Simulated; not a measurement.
# Si2Ca4Ir4, r2SCAN: a self-consistent calculation at fixed positions

Program: an electronic-structure code (development build), plane waves with its own PAW datasets. The cell is strained, with displaced atoms. It was generated, and needn't be a real material.

## Input

Lengths are in Å, energies in eV and positions fractional. Keys for the starting density, mixing and convergence are left out.

```yaml
crystal:
  lattice:
    - [4.72069, 2.849939, 0.069638]
    - [4.753481, -2.9043, -0.05634]
    - [1.260195, -0.1627, -6.977936]
  atoms:
    - { symbol: Si, position: [0.573878, 0.409254, 0.739509] }
    - { symbol: Si, position: [0.435973, 0.551345, 0.253368] }
    - { symbol: Ca, position: [0.698263, 0.981822, 0.174051] }
    - { symbol: Ca, position: [0.030245, 0.273069, 0.353916] }
    - { symbol: Ca, position: [0.263095, 0.030265, 0.879278] }
    - { symbol: Ca, position: [0.996979, 0.712309, 0.655982] }
    - { symbol: Ir, position: [0.792782, 0.472436, 0.002141] }
    - { symbol: Ir, position: [0.490282, 0.226304, 0.500042] }
    - { symbol: Ir, position: [0.226209, 0.504967, 0.016457] }
    - { symbol: Ir, position: [0.50041, 0.784524, 0.494518] }
kpoints:
  mp_grid: { grid: [4, 4, 3], shift: [0.0, 0.0, 0.5] }
magnetization:
  spin_polarized: false
scf:
  occupations: { method: fermi_dirac, width: 0.1415 }
  lower_state_search: "off"
hamiltonian:
  pseudopotentials: { kind: paw }
  xc: r2scan
basis:
  ecutwfc: 500
```

## Result

- Free energy: -56366.3978 eV per cell, -5636.6398 eV per atom (its zero depends on the PAW datasets)
- Energy extrapolated to zero smearing: -56366.2909 eV per cell
- Valence electrons: 116
- k-points at the start of the run: 26
- Spin: not polarised

Electrons near each atom are the smooth valence density's integral over a sphere (radii in Å: Si 1.40, Ca 1.40, Ir 1.40). The spheres may overlap, only waves up to 11 Å⁻¹ are summed, and the values aren't ionic charges.

| Atom | Electrons |
|---|---|
| Si 1 | 3.80 |
| Si 2 | 4.19 |
| Ca 3 | 8.70 |
| Ca 4 | 8.70 |
| Ca 5 | 8.59 |
| Ca 6 | 8.62 |
| Ir 7 | 16.26 |
| Ir 8 | 16.48 |
| Ir 9 | 16.34 |
| Ir 10 | 16.32 |

Long-wave Fourier components of the smooth valence density, as its integral over the cell times exp(-iG·r), in electrons:

| h k l | d, Å | Re | Im |
|---|---|---|---|
| 0 0 1 | 6.975 | -0.15 | -3.79 |
| 0 1 0 | 4.902 | -14.8 | -3.44 |
| 1 0 0 | 4.887 | -14.4 | -2.69 |
| 1 1 0 | 4.663 | -13.6 | 0.17 |
| 0 1 1 | 4.281 | -28.0 | -2.21 |
| 1 1 1 | 4.236 | 2.28 | 0.10 |
| 1 0 1 | 4.109 | 28.2 | 1.39 |
| 1 0 -1 | 3.903 | 14.2 | -2.94 |
| 0 1 -1 | 3.785 | -11.8 | -1.29 |
| 1 1 -1 | 3.595 | 2.05 | -3.52 |
| 0 0 2 | 3.487 | 35.0 | -0.60 |
| 1 1 2 | 3.063 | 16.4 | -4.42 |
| 0 1 2 | 3.034 | -4.97 | 1.59 |
| 1 0 2 | 2.915 | -6.81 | -3.63 |

This state isn't known to be the ground state.
